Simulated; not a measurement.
# Y7GdP8, PBE: a self-consistent calculation at fixed positions

Program: an electronic-structure code (development build), plane waves with its own PAW datasets. The cell is a crystal's, with a point defect. It was generated, and needn't be a real material.

## Input

Lengths are in Å, energies in eV and positions fractional. Keys for the starting density, mixing and convergence are left out.

```yaml
crystal:
  lattice:
    - [-0.111218, 5.751808, 5.775931]
    - [5.603288, -0.031685, 5.696398]
    - [5.739771, -0.054268, -5.832881]
  atoms:
    - { symbol: "Y", position: [0.508639, 0.237258, 0.257782] }
    - { symbol: "Y", position: [0.497761, 0.763948, 0.235433] }
    - { symbol: "Y", position: [0.002247, 0.239032, 0.256009] }
    - { symbol: "Y", position: [0.509912, 0.241422, 0.753834] }
    - { symbol: Gd, position: [0.01037, 0.747025, 0.258125] }
    - { symbol: "Y", position: [0.519684, 0.745469, 0.788516] }
    - { symbol: "Y", position: [0.036821, 0.226185, 0.761372] }
    - { symbol: "Y", position: [0.010127, 0.740623, 0.75462] }
    - { symbol: P, position: [0.970459, 0.014584, 0.975143] }
    - { symbol: P, position: [0.99376, 0.493144, 0.991701] }
    - { symbol: P, position: [0.511034, 0.979398, 0.01316] }
    - { symbol: P, position: [0.006902, 0.999472, 0.503596] }
    - { symbol: P, position: [0.488473, 0.507849, 0.997638] }
    - { symbol: P, position: [0.98277, 0.518788, 0.493706] }
    - { symbol: P, position: [0.519521, 0.978848, 0.501565] }
    - { symbol: P, position: [0.490691, 0.53071, 0.496243] }
kpoints:
  mp_grid: { grid: [3, 3, 3], shift: [0.5, 0.0, 0.0] }
magnetization:
  spin_polarized: false
scf:
  occupations: { method: fermi_dirac }
  lower_state_search: "off"
hamiltonian:
  pseudopotentials: { kind: paw }
  xc: pbe
basis:
  ecutwfc: 420
```

## Result

- Free energy: -42336.2219 eV per cell, -2646.0139 eV per atom (its zero depends on the PAW datasets)
- Energy extrapolated to zero smearing: -42335.7562 eV per cell
- Valence electrons: 135
- k-points at the start of the run: 14
- Spin: not polarised

Electrons near each atom are the smooth valence density's integral over a sphere (radii in Å: Y 1.40, Gd 1.40, P 1.39). The spheres may overlap, only waves up to 11 Å⁻¹ are summed, and the values aren't ionic charges.

| Atom | Electrons |
|---|---|
| Y 1 | 8.80 |
| Y 2 | 8.94 |
| Y 3 | 8.80 |
| Y 4 | 8.82 |
| Gd 5 | 15.84 |
| Y 6 | 8.92 |
| Y 7 | 8.86 |
| Y 8 | 8.89 |
| P 9 | 4.61 |
| P 10 | 4.56 |
| P 11 | 4.77 |
| P 12 | 4.62 |
| P 13 | 4.62 |
| P 14 | 4.57 |
| P 15 | 4.57 |
| P 16 | 4.46 |

Long-wave Fourier components of the smooth valence density, as its integral over the cell times exp(-iG·r), in electrons:

| h k l | d, Å | Re | Im |
|---|---|---|---|
| 1 0 -1 | 6.705 | -3.22 | 5.92 |
| 0 0 1 | 6.621 | 2.45 | -6.37 |
| 0 1 0 | 6.582 | 2.88 | 8.83 |
| 1 1 0 | 6.533 | -1.18 | 5.83 |
| 1 1 -1 | 5.763 | -6.45 | -2.52 |
| 1 0 0 | 5.740 | 6.27 | -0.29 |
| 0 1 1 | 5.670 | 6.62 | 0.33 |
| 1 0 -2 | 4.091 | -6.52 | 0.63 |
| 2 1 -1 | 4.074 | -5.78 | 5.03 |
| 1 -1 -1 | 4.064 | 5.61 | -0.55 |
| 0 1 -1 | 4.060 | -6.30 | 0.88 |
| 1 1 1 | 4.004 | 5.42 | -3.44 |
| 1 2 0 | 3.995 | -5.86 | -1.96 |
| 2 1 -2 | 3.500 | 0.04 | -5.49 |

This state isn't known to be the ground state.
